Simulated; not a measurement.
# Cu4Nd4Zn2, PBE: a self-consistent calculation at fixed positions

Program: an electronic-structure code (development build), plane waves with its own PAW datasets. The cell is a known structure type with other elements put in, at an estimated volume. It was generated, and needn't be a real material.

## Input

Lengths are in Å, energies in eV and positions fractional. Keys for the starting density, mixing and convergence are left out.

```yaml
crystal:
  lattice:
    - [7.807661, 0.0, 0.0]
    - [0.0, 7.807661, 0.0]
    - [0.0, 0.0, 3.852569]
  atoms:
    - { symbol: Cu, position: [0.3783, 0.8783, 0.0] }
    - { symbol: Cu, position: [0.1217, 0.3783, 0.0] }
    - { symbol: Cu, position: [0.6217, 0.1217, 0.0] }
    - { symbol: Cu, position: [0.8783, 0.6217, 0.0] }
    - { symbol: Nd, position: [0.17225, 0.67225, 0.5] }
    - { symbol: Nd, position: [0.32775, 0.17225, 0.5] }
    - { symbol: Nd, position: [0.82775, 0.32775, 0.5] }
    - { symbol: Nd, position: [0.67225, 0.82775, 0.5] }
    - { symbol: Zn, position: [0.0, 0.0, 0.0] }
    - { symbol: Zn, position: [0.5, 0.5, 0.0] }
kpoints:
  mp_grid: { grid: [3, 3, 5], shift: [0.0, 0.0, 0.0] }
magnetization:
  spin_polarized: false
scf:
  occupations: { method: fermi_dirac }
  lower_state_search: "off"
hamiltonian:
  pseudopotentials: { kind: paw }
  xc: pbe
basis:
  ecutwfc: 420
```

## Result

- Free energy: -62458.0697 eV per cell, -6245.8070 eV per atom (its zero depends on the PAW datasets)
- Energy extrapolated to zero smearing: -62456.8246 eV per cell
- Valence electrons: 156
- k-points at the start of the run: 9
- Spin: not polarised

Electrons near each atom are the smooth valence density's integral over a sphere (radii in Å: Cu 1.40, Nd 1.40, Zn 1.40). The spheres may overlap, only waves up to 11 Å⁻¹ are summed, and the values aren't ionic charges.

| Atom | Electrons |
|---|---|
| Cu 1 | 18.47 |
| Cu 2 | 18.47 |
| Cu 3 | 18.47 |
| Cu 4 | 18.47 |
| Nd 5 | 11.48 |
| Nd 6 | 11.48 |
| Nd 7 | 11.48 |
| Nd 8 | 11.48 |
| Zn 9 | 11.02 |
| Zn 10 | 11.02 |

Long-wave Fourier components of the smooth valence density, as its integral over the cell times exp(-iG·r), in electrons:

| h k l | d, Å | Re | Im |
|---|---|---|---|
| 1 1 0 | 5.521 | -24.5 | 0.00 |
| 1 -1 0 | 5.521 | -24.5 | 0.00 |
| 0 2 0 | 3.904 | 2.65 | 0.00 |
| 2 0 0 | 3.904 | 2.65 | 0.00 |
| 0 0 1 | 3.853 | 49.2 | 0.00 |
| 1 2 0 | 3.492 | 20.3 | 0.00 |
| 1 -2 0 | 3.492 | -20.3 | 0.00 |
| 2 1 0 | 3.492 | -20.3 | 0.00 |
| 2 -1 0 | 3.492 | 20.3 | 0.00 |
| 1 1 1 | 3.159 | -7.51 | 0.00 |
| 1 1 -1 | 3.159 | -7.51 | 0.00 |
| 1 -1 1 | 3.159 | -7.51 | 0.00 |
| 1 -1 -1 | 3.159 | -7.51 | 0.00 |
| 2 2 0 | 2.760 | 23.5 | 0.00 |

This state isn't known to be the ground state.
